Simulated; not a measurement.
# Cs4F8O2Te2, PBE: a self-consistent calculation at fixed positions

Program: an electronic-structure code (development build), plane waves with its own PAW datasets. The cell is a slab in vacuum. It was generated, and needn't be a real material.

## Input

Lengths are in Å, energies in eV and positions fractional. Keys for the starting density, mixing and convergence are left out.

```yaml
crystal:
  lattice:
    - [7.187812, 0.0, 0.0]
    - [0.198692, -8.290626, 0.0]
    - [0.0, 0.0, 22.23623515]
  atoms:
    - { symbol: Cs, position: [0.74116, 0.925239, 0.4108981] }
    - { symbol: Cs, position: [0.253769, 0.147934, 0.37427233] }
    - { symbol: F, position: [0.93899, 0.444141, 0.56698537] }
    - { symbol: F, position: [0.440628, 0.94168, 0.50095172] }
    - { symbol: F, position: [0.041171, 0.07648, 0.62370786] }
    - { symbol: F, position: [0.547922, 0.311156, 0.44202935] }
    - { symbol: F, position: [0.041813, 0.936359, 0.50250088] }
    - { symbol: F, position: [0.543792, 0.448153, 0.56456186] }
    - { symbol: F, position: [0.948289, 0.306483, 0.44091576] }
    - { symbol: F, position: [0.439435, 0.085662, 0.62572767] }
    - { symbol: Cs, position: [0.738719, 0.782445, 0.60170964] }
    - { symbol: Cs, position: [0.2459, 0.601453, 0.46699] }
    - { symbol: O, position: [0.751911, 0.574359, 0.47063048] }
    - { symbol: O, position: [0.241198, 0.804839, 0.59733912] }
    - { symbol: Te, position: [0.734217, 0.370193, 0.50264194] }
    - { symbol: Te, position: [0.242023, 0.011077, 0.56190821] }
kpoints:
  mp_grid: { grid: [3, 2, 1], shift: [0.0, 0.5, 0.0] }
magnetization:
  spin_polarized: false
scf:
  occupations: { method: fermi_dirac }
hamiltonian:
  pseudopotentials: { kind: paw }
  xc: pbe
basis:
  ecutwfc: 420
efield:
  axis: 3
  dipole_correction: true
  amplitude: -0.293
```

## Result

- Free energy: -44250.0810 eV per cell, -2765.6301 eV per atom (its zero depends on the PAW datasets)
- Energy extrapolated to zero smearing: -44250.0391 eV per cell
- Valence electrons: 136
- k-points at the start of the run: 3
- Spin: not polarised

Electrons near each atom are the smooth valence density's integral over a sphere (radii in Å: Cs 1.40, F 0.96, O 0.95, Te 1.40). The spheres may overlap, only waves up to 11 Å⁻¹ are summed, and the values aren't ionic charges.

| Atom | Electrons |
|---|---|
| Cs 1 | 6.67 |
| Cs 2 | 6.67 |
| F 3 | 6.64 |
| F 4 | 6.72 |
| F 5 | 6.66 |
| F 6 | 6.74 |
| F 7 | 6.71 |
| F 8 | 6.67 |
| F 9 | 6.69 |
| F 10 | 6.64 |
| Cs 11 | 6.68 |
| Cs 12 | 6.67 |
| O 13 | 5.68 |
| O 14 | 5.59 |
| Te 15 | 14.49 |
| Te 16 | 14.41 |

Long-wave Fourier components of the smooth valence density, as its integral over the cell times exp(-iG·r), in electrons:

| h k l | d, Å | Re | Im |
|---|---|---|---|
| 0 0 1 | 22.236 | -120 | 12.3 |
| 0 0 2 | 11.118 | 80.5 | -19.2 |
| 0 1 0 | 8.291 | 14.5 | -13.2 |
| 0 1 1 | 7.768 | -14.4 | 19.4 |
| 0 1 -1 | 7.768 | -2.55 | 3.00 |
| 0 0 3 | 7.412 | -35.3 | 17.5 |
| 1 0 0 | 7.186 | -0.86 | 0.04 |
| 1 0 1 | 6.838 | 6.46 | -1.86 |
| 1 0 -1 | 6.838 | -4.86 | -3.00 |
| 0 1 2 | 6.646 | 3.73 | -19.6 |
| 0 1 -2 | 6.646 | -14.9 | 6.57 |
| 1 0 2 | 6.035 | -11.7 | 6.89 |
| 1 0 -2 | 6.035 | 10.2 | 8.85 |
| 0 0 4 | 5.559 | 2.03 | -8.13 |

This state isn't known to be the ground state.
